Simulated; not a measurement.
# Pr2O2Br2, HSE06: a self-consistent calculation at fixed positions

Program: an electronic-structure code (development build), plane waves with its own PAW datasets. The cell is a known structure type with other elements put in, at an estimated volume. It was generated, and needn't be a real material.

## Input

Lengths are in Å, energies in eV and positions fractional. Keys for the starting density, mixing and convergence are left out.

```yaml
crystal:
  lattice:
    - [4.144118, 0.0, 0.0]
    - [0.0, 4.144118, 0.0]
    - [0.0, 0.0, 6.966538]
  atoms:
    - { symbol: Pr, position: [0.0, 0.5, 0.18], spin: 2.0 }
    - { symbol: Pr, position: [0.5, 0.0, 0.82], spin: 2.0 }
    - { symbol: O, position: [0.0, 0.0, 0.0] }
    - { symbol: O, position: [0.5, 0.5, 0.0] }
    - { symbol: Br, position: [0.0, 0.5, 0.64] }
    - { symbol: Br, position: [0.5, 0.0, 0.36] }
kpoints:
  mp_grid: { grid: [4, 4, 3], shift: [0, 0, 0] }
magnetization:
  spin_polarized: true
scf:
  occupations: { method: fermi_dirac }
hamiltonian:
  pseudopotentials: { kind: paw }
  xc: hse06
basis:
  ecutwfc: 420
```

## Result

- Free energy: -20592.9061 eV per cell, -3432.1510 eV per atom (its zero depends on the PAW datasets)
- Energy extrapolated to zero smearing: -20592.9061 eV per cell
- Valence electrons: 52
- k-points at the start of the run: 12
- Spin: collinear
- Total spin moment of the cell: about 4.0 μB

Electrons near each atom are the smooth valence density's integral over a sphere (radii in Å: Pr 1.40, O 0.95, Br 1.40). The spheres may overlap, only waves up to 11 Å⁻¹ are summed, and the values aren't ionic charges. The spin moments are the program's own, from other spheres that don't overlap.

| Atom | Electrons | Spin moment, μB |
|---|---|---|
| Pr 1 | 10.31 | 1.92 |
| Pr 2 | 10.31 | 1.92 |
| O 3 | 5.71 | -0.03 |
| O 4 | 5.71 | -0.03 |
| Br 5 | 6.20 | -0.01 |
| Br 6 | 6.20 | -0.01 |

Long-wave Fourier components of the smooth valence density, as its integral over the cell times exp(-iG·r), in electrons:

| h k l | d, Å | Re | Im |
|---|---|---|---|
| 0 0 1 | 6.966 | 13.2 | 0.00 |
| 0 1 1 | 3.562 | 0.00 | 6.62 |
| 0 1 -1 | 3.562 | 0.00 | -6.62 |
| 1 0 1 | 3.562 | 0.00 | -6.62 |
| 1 0 -1 | 3.562 | 0.00 | 6.62 |
| 0 0 2 | 3.483 | 0.12 | 0.00 |
| 1 1 0 | 2.930 | -7.34 | 0.00 |
| 1 -1 0 | 2.930 | -7.34 | 0.00 |
| 1 1 1 | 2.701 | 7.45 | 0.00 |
| 1 1 -1 | 2.701 | 7.45 | 0.00 |
| 1 -1 1 | 2.701 | 7.45 | 0.00 |
| 1 -1 -1 | 2.701 | 7.45 | 0.00 |
| 0 1 2 | 2.667 | 0.00 | 11.6 |
| 0 1 -2 | 2.667 | 0.00 | -11.6 |

This state isn't known to be the ground state. A hybrid can settle in a wrong state on a partly filled d or f shell, so these values are doubtful.
